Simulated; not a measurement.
# C3Si6Nb7, r2SCAN: a self-consistent calculation at fixed positions

Program: an electronic-structure code (development build), plane waves with its own PAW datasets. The cell is a known structure type with other elements put in, then strained and with its atoms displaced. It was generated, and needn't be a real material.

## Input

Lengths are in Å, energies in eV and positions fractional. Keys for the starting density, mixing and convergence are left out.

```yaml
crystal:
  lattice:
    - [3.369092, 0.093331, -0.045069]
    - [1.190793, -18.095778, -0.16894]
    - [0.046632, -0.028634, -3.717079]
  atoms:
    - { symbol: C, position: [0.06564, 0.866371, 0.98509] }
    - { symbol: C, position: [0.99067, 0.124504, 0.971168] }
    - { symbol: Si, position: [0.160228, 0.640221, 0.483743] }
    - { symbol: Si, position: [0.815245, 0.364512, 0.460918] }
    - { symbol: Nb, position: [0.570546, 0.856292, 0.499935] }
    - { symbol: Nb, position: [0.424163, 0.130624, 0.507647] }
    - { symbol: Si, position: [0.750977, 0.466825, 0.485543] }
    - { symbol: Si, position: [0.197489, 0.526376, 0.462511] }
    - { symbol: Si, position: [0.580693, 0.695762, 0.564872] }
    - { symbol: Si, position: [0.355707, 0.308541, 0.526828] }
    - { symbol: Nb, position: [0.969239, 0.009059, 0.009603] }
    - { symbol: Nb, position: [0.698463, 0.574684, 0.975826] }
    - { symbol: Nb, position: [0.29727, 0.419957, 0.073189] }
    - { symbol: Nb, position: [0.198898, 0.746487, 0.99588] }
    - { symbol: Nb, position: [0.893214, 0.273157, 0.074129] }
    - { symbol: C, position: [0.478684, 0.995477, 0.389259] }
kpoints:
  mp_grid: { grid: [5, 1, 5], shift: [0.5, 0.5, 0.0] }
magnetization:
  spin_polarized: false
scf:
  occupations: { method: fermi_dirac }
  lower_state_search: "off"
hamiltonian:
  pseudopotentials: { kind: paw }
  xc: r2scan
basis:
  ecutwfc: 500
```

## Result

- Free energy: -36521.1809 eV per cell, -2282.5738 eV per atom (its zero depends on the PAW datasets)
- Energy extrapolated to zero smearing: -36521.0319 eV per cell
- Valence electrons: 127
- k-points at the start of the run: 13
- Spin: not polarised

Electrons near each atom are the smooth valence density's integral over a sphere (radii in Å: C 1.06, Si 1.40, Nb 1.40). The spheres may overlap, only waves up to 11 Å⁻¹ are summed, and the values aren't ionic charges.

| Atom | Electrons |
|---|---|
| C 1 | 3.60 |
| C 2 | 3.68 |
| Si 3 | 4.83 |
| Si 4 | 5.60 |
| Nb 5 | 10.99 |
| Nb 6 | 10.99 |
| Si 7 | 5.27 |
| Si 8 | 4.99 |
| Si 9 | 4.76 |
| Si 10 | 4.67 |
| Nb 11 | 11.24 |
| Nb 12 | 11.61 |
| Nb 13 | 11.97 |
| Nb 14 | 11.67 |
| Nb 15 | 11.69 |
| C 16 | 3.62 |

Long-wave Fourier components of the smooth valence density, as its integral over the cell times exp(-iG·r), in electrons:

| h k l | d, Å | Re | Im |
|---|---|---|---|
| 0 1 0 | 18.120 | -1.31 | -0.07 |
| 0 2 0 | 9.060 | 1.72 | 2.42 |
| 0 3 0 | 6.040 | -1.25 | -6.20 |
| 0 4 0 | 4.530 | -1.46 | -9.88 |
| 0 0 1 | 3.716 | 16.2 | -7.56 |
| 0 1 1 | 3.652 | -15.3 | 2.20 |
| 0 1 -1 | 3.628 | -2.40 | -1.46 |
| 0 5 0 | 3.624 | 2.72 | -0.65 |
| 0 2 1 | 3.458 | 7.49 | -1.15 |
| 0 2 -1 | 3.418 | -4.84 | 1.72 |
| 1 0 0 | 3.367 | -0.33 | -2.93 |
| 1 1 0 | 3.333 | 3.94 | -5.27 |
| 1 -1 0 | 3.288 | 0.13 | 4.21 |
| 1 2 0 | 3.196 | 0.39 | 4.34 |

This state isn't known to be the ground state.
